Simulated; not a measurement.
# Hg6Si2O7, r2SCAN: a self-consistent calculation at fixed positions

Program: an electronic-structure code (development build), plane waves with its own PAW datasets. The cell is strained, with displaced atoms. It was generated, and needn't be a real material.

## Input

Lengths are in Å, energies in eV and positions fractional. Keys for the starting density, mixing and convergence are left out.

```yaml
crystal:
  lattice:
    - [5.794417, 3.768774, -0.030461]
    - [5.823092, -3.812675, 0.043667]
    - [2.185874, 0.045447, -5.591961]
  atoms:
    - { symbol: Hg, position: [0.118878, 0.108563, 0.953527] }
    - { symbol: Hg, position: [0.898586, 0.88088, 0.037076] }
    - { symbol: Hg, position: [0.345577, 0.88408, 0.421441] }
    - { symbol: Hg, position: [0.13231, 0.63415, 0.579926] }
    - { symbol: Hg, position: [0.643147, 0.107126, 0.594045] }
    - { symbol: Hg, position: [0.874814, 0.365239, 0.421156] }
    - { symbol: Si, position: [0.669029, 0.648405, 0.878136] }
    - { symbol: Si, position: [0.356199, 0.35857, 0.099711] }
    - { symbol: O, position: [0.307449, 0.308518, 0.896711] }
    - { symbol: O, position: [0.707531, 0.6895, 0.110294] }
    - { symbol: O, position: [0.481316, 0.149203, 0.270622] }
    - { symbol: O, position: [0.854291, 0.517914, 0.730969] }
    - { symbol: O, position: [0.530562, 0.855947, 0.730744] }
    - { symbol: O, position: [0.142409, 0.482914, 0.261038] }
    - { symbol: O, position: [0.491564, 0.500664, 0.002796] }
kpoints:
  mp_grid: { grid: [3, 3, 3], shift: [0.5, 0.5, 0.5] }
magnetization:
  spin_polarized: false
scf:
  occupations: { method: fermi_dirac }
  lower_state_search: "off"
hamiltonian:
  pseudopotentials: { kind: paw }
  xc: r2scan
basis:
  ecutwfc: 500
```

## Result

- Free energy: -88225.7768 eV per cell, -5881.7185 eV per atom (its zero depends on the PAW datasets)
- Energy extrapolated to zero smearing: -88225.7768 eV per cell
- Valence electrons: 170
- k-points at the start of the run: 14
- Spin: not polarised

Electrons near each atom are the smooth valence density's integral over a sphere (radii in Å: Hg 1.40, Si 1.40, O 0.95). The spheres may overlap, only waves up to 11 Å⁻¹ are summed, and the values aren't ionic charges.

| Atom | Electrons |
|---|---|
| Hg 1 | 18.62 |
| Hg 2 | 18.65 |
| Hg 3 | 18.57 |
| Hg 4 | 18.59 |
| Hg 5 | 18.64 |
| Hg 6 | 18.58 |
| Si 7 | 8.11 |
| Si 8 | 8.85 |
| O 9 | 5.90 |
| O 10 | 5.82 |
| O 11 | 5.81 |
| O 12 | 5.99 |
| O 13 | 5.90 |
| O 14 | 5.88 |
| O 15 | 6.03 |

Long-wave Fourier components of the smooth valence density, as the integral over the cell of the density times exp(-iG·r), in electrons:

| h k l | d, Å | Re | Im |
|---|---|---|---|
| 0 1 0 | 6.251 | 12.5 | 1.50 |
| 1 0 0 | 6.168 | 14.0 | -2.18 |
| 0 0 1 | 5.594 | -10.5 | 2.42 |
| 1 1 0 | 5.412 | -9.36 | 1.18 |
| 1 1 1 | 4.873 | -10.1 | 0.93 |
| 1 0 1 | 4.697 | 8.69 | -1.32 |
| 0 1 1 | 4.639 | 9.74 | 2.11 |
| 0 1 -1 | 3.817 | 10.8 | -2.49 |
| 1 -1 0 | 3.790 | -20.6 | -2.46 |
| 1 0 -1 | 3.749 | 12.9 | 0.89 |
| 1 2 1 | 3.332 | -4.25 | -3.28 |
| 1 1 -1 | 3.332 | 9.16 | 2.45 |
| 2 1 1 | 3.328 | -3.89 | 2.98 |
| 1 2 0 | 3.276 | -2.40 | 1.09 |

This state isn't known to be the ground state.
